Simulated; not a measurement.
# Na3F3N3Mo, PBE: a self-consistent calculation at fixed positions

Program: an electronic-structure code (development build), plane waves with its own PAW datasets. The cell is a known structure type with other elements put in, then strained and with its atoms displaced. It was generated, and needn't be a real material.

## Input

Lengths are in Å, energies in eV and positions fractional. Keys for the starting density, mixing and convergence are left out.

```yaml
crystal:
  lattice:
    - [-0.118244, -3.270096, 4.732898]
    - [2.869885, -1.92306, -4.923386]
    - [5.832492, -0.045576, -0.180977]
  atoms:
    - { symbol: Na, position: [0.214579, 0.443939, 0.334904] }
    - { symbol: F, position: [0.809681, 0.94447, 0.687552] }
    - { symbol: F, position: [0.357317, 0.179431, 0.689313] }
    - { symbol: F, position: [0.12842, 0.4808, 0.687455] }
    - { symbol: "N", position: [0.243795, 0.15349, 0.156141] }
    - { symbol: "N", position: [0.688545, 0.931835, 0.142966] }
    - { symbol: "N", position: [0.899443, 0.591723, 0.145465] }
    - { symbol: Mo, position: [0.991766, 0.001394, 0.000737] }
    - { symbol: Na, position: [0.726756, 0.456551, 0.793058] }
    - { symbol: Na, position: [0.507849, 0.028022, 0.461318] }
kpoints:
  mp_grid: { grid: [4, 4, 4], shift: [0.5, 0.0, 0.0] }
magnetization:
  spin_polarized: false
scf:
  occupations: { method: fermi_dirac }
  lower_state_search: "off"
hamiltonian:
  pseudopotentials: { kind: paw }
  xc: pbe
basis:
  ecutwfc: 420
```

## Result

- Free energy: -12993.1559 eV per cell, -1299.3156 eV per atom (its zero depends on the PAW datasets)
- Energy extrapolated to zero smearing: -12992.9790 eV per cell
- Valence electrons: 77
- k-points at the start of the run: 32
- Spin: not polarised

Electrons near each atom are the smooth valence density's integral over a sphere (radii in Å: Na 1.40, F 0.96, N 1.02, Mo 1.40). The spheres may overlap, only waves up to 11 Å⁻¹ are summed, and the values aren't ionic charges.

| Atom | Electrons |
|---|---|
| Na 1 | 8.38 |
| F 2 | 6.70 |
| F 3 | 6.70 |
| F 4 | 6.70 |
| N 5 | 4.77 |
| N 6 | 4.87 |
| N 7 | 4.58 |
| Mo 8 | 13.90 |
| Na 9 | 8.31 |
| Na 10 | 8.37 |

Long-wave Fourier components of the smooth valence density, as its integral over the cell times exp(-iG·r), in electrons:

| h k l | d, Å | Re | Im |
|---|---|---|---|
| 0 0 1 | 4.831 | 1.64 | 6.27 |
| 0 1 1 | 4.829 | 9.43 | 1.37 |
| 1 -1 0 | 4.792 | 8.44 | 1.78 |
| 1 0 0 | 4.774 | 8.20 | -0.41 |
| 0 1 0 | 4.312 | 8.20 | -9.75 |
| 1 -1 -1 | 4.181 | 8.36 | -7.84 |
| 1 0 1 | 4.011 | 7.29 | 8.80 |
| 1 -2 -1 | 3.006 | 16.8 | -3.04 |
| 1 0 -1 | 2.998 | 20.7 | 7.48 |
| 1 -1 1 | 2.942 | 20.2 | -5.16 |
| 1 1 1 | 2.932 | 16.3 | -4.06 |
| 0 1 2 | 2.915 | 20.8 | -4.81 |
| 2 -1 0 | 2.874 | 16.1 | 6.33 |
| 0 1 -1 | 2.579 | -0.57 | 5.49 |

This state isn't known to be the ground state.
